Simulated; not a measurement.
# Ir4Ho2, PBE: a self-consistent calculation at fixed positions

Program: an electronic-structure code (development build), plane waves with its own PAW datasets. The cell matches entry 1537873 of the Crystallography Open Database, at 1.016 times its volume per atom.

## Input

Lengths are in Å, energies in eV and positions fractional. Keys for the starting density, mixing and convergence are left out.

```yaml
crystal:
  lattice:
    - [0.0, 3.76467232, 3.76467232]
    - [3.76467232, 0.0, 3.76467232]
    - [3.76467232, 3.76467232, 0.0]
  atoms:
    - { symbol: Ir, position: [0.625, 0.625, 0.625] }
    - { symbol: Ir, position: [0.125, 0.625, 0.625] }
    - { symbol: Ir, position: [0.625, 0.625, 0.125] }
    - { symbol: Ir, position: [0.625, 0.125, 0.625] }
    - { symbol: Ho, position: [0.0, 0.0, 0.0] }
    - { symbol: Ho, position: [0.25, 0.25, 0.25] }
kpoints:
  mp_grid: { grid: [4, 4, 4], shift: [0.0, 0.0, 0.0] }
magnetization:
  spin_polarized: true
scf:
  occupations: { method: fermi_dirac }
hamiltonian:
  pseudopotentials: { kind: paw }
  xc: pbe
basis:
  ecutwfc: 420
```

## Result

- Free energy: -70384.2432 eV per cell, -11730.7072 eV per atom (its zero depends on the PAW datasets)
- Energy extrapolated to zero smearing: -70384.1101 eV per cell
- Valence electrons: 110
- k-points at the start of the run: 36 (the crystal's symmetry wasn't imposed)
- Spin: collinear
- Total spin moment of the cell: about 7.4 μB

Electrons near each atom are the smooth valence density's integral over a sphere (radii in Å: Ir 1.40, Ho 1.40). The spheres may overlap, only waves up to 11 Å⁻¹ are summed, and the values aren't ionic charges. The spin moments are the program's own, from other spheres that don't overlap.

| Atom | Electrons | Spin moment, μB |
|---|---|---|
| Ir 1 | 16.16 | 0.01 |
| Ir 2 | 16.16 | 0.01 |
| Ir 3 | 16.16 | 0.01 |
| Ir 4 | 16.16 | 0.01 |
| Ho 5 | 18.96 | 3.70 |
| Ho 6 | 18.96 | 3.70 |

Long-wave Fourier components of the smooth valence density, as its integral over the cell times exp(-iG·r), in electrons:

| h k l | d, Å | Re | Im |
|---|---|---|---|
| 0 1 0 | 4.347 | -1.89 | 1.89 |
| 1 0 0 | 4.347 | -1.89 | 1.89 |
| 1 1 1 | 4.347 | -1.89 | -1.89 |
| 0 0 1 | 4.347 | -1.89 | 1.89 |
| 0 1 -1 | 2.662 | 24.5 | 0.00 |
| 1 0 -1 | 2.662 | 24.5 | 0.00 |
| 1 -1 0 | 2.662 | 24.5 | 0.00 |
| 1 2 1 | 2.662 | 24.5 | 0.00 |
| 2 1 1 | 2.662 | 24.5 | 0.00 |
| 1 1 2 | 2.662 | 24.5 | 0.00 |
| 0 2 1 | 2.270 | 20.7 | 20.7 |
| 1 1 -1 | 2.270 | 20.7 | -20.7 |
| 1 2 0 | 2.270 | 20.7 | 20.7 |
| 1 -1 1 | 2.270 | 20.7 | -20.7 |

This state isn't known to be the ground state. An open f shell has many self-consistent states, and a run often ends in a higher one.
